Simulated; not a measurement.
# AgRb2, r2SCAN: a self-consistent calculation at fixed positions

Program: an electronic-structure code (development build), plane waves with its own PAW datasets. The cell is a known structure type with other elements put in, at an estimated volume. It was generated, and needn't be a real material.

## Input

Lengths are in Å, energies in eV and positions fractional. Keys for the starting density, mixing and convergence are left out.

```yaml
crystal:
  lattice:
    - [0.0, 4.097971, 4.097971]
    - [4.097971, 0.0, 4.097971]
    - [4.097971, 4.097971, 0.0]
  atoms:
    - { symbol: Ag, position: [0.0, 0.0, 0.0] }
    - { symbol: Rb, position: [0.25, 0.25, 0.25] }
    - { symbol: Rb, position: [0.75, 0.75, 0.75] }
kpoints:
  mp_grid: { grid: [4, 4, 4], shift: [0.0, 0.0, 0.0] }
magnetization:
  spin_polarized: false
scf:
  occupations: { method: cold, width: 0.0371 }
  lower_state_search: "off"
hamiltonian:
  pseudopotentials: { kind: paw }
  xc: r2scan
basis:
  ecutwfc: 500
```

## Result

- Free energy: -14159.4381 eV per cell, -4719.8127 eV per atom (its zero depends on the PAW datasets)
- Energy extrapolated to zero smearing: -14159.4378 eV per cell
- Valence electrons: 37
- k-points at the start of the run: 8
- Spin: not polarised

Electrons near each atom are the smooth valence density's integral over a sphere (radii in Å: Ag 1.40, Rb 1.40). The spheres may overlap, only waves up to 11 Å⁻¹ are summed, and the values aren't ionic charges.

| Atom | Electrons |
|---|---|
| Ag 1 | 18.02 |
| Rb 2 | 7.46 |
| Rb 3 | 7.46 |

Long-wave Fourier components of the smooth valence density, as its integral over the cell times exp(-iG·r), in electrons:

| h k l | d, Å | Re | Im |
|---|---|---|---|
| 0 0 1 | 4.732 | 16.1 | 0.00 |
| 0 1 0 | 4.732 | 16.1 | 0.00 |
| 1 0 0 | 4.732 | 16.1 | 0.00 |
| 1 1 1 | 4.732 | 16.1 | 0.00 |
| 0 1 1 | 4.098 | 3.92 | 0.00 |
| 1 0 1 | 4.098 | 3.92 | 0.00 |
| 1 1 0 | 4.098 | 3.92 | 0.00 |
| 1 2 1 | 2.898 | 20.3 | 0.00 |
| 2 1 1 | 2.898 | 20.3 | 0.00 |
| 0 1 -1 | 2.898 | 20.3 | 0.00 |
| 1 0 -1 | 2.898 | 20.3 | 0.00 |
| 1 1 2 | 2.898 | 20.3 | 0.00 |
| 1 -1 0 | 2.898 | 20.3 | 0.00 |
| 0 1 2 | 2.471 | 10.7 | 0.00 |

This state isn't known to be the ground state.
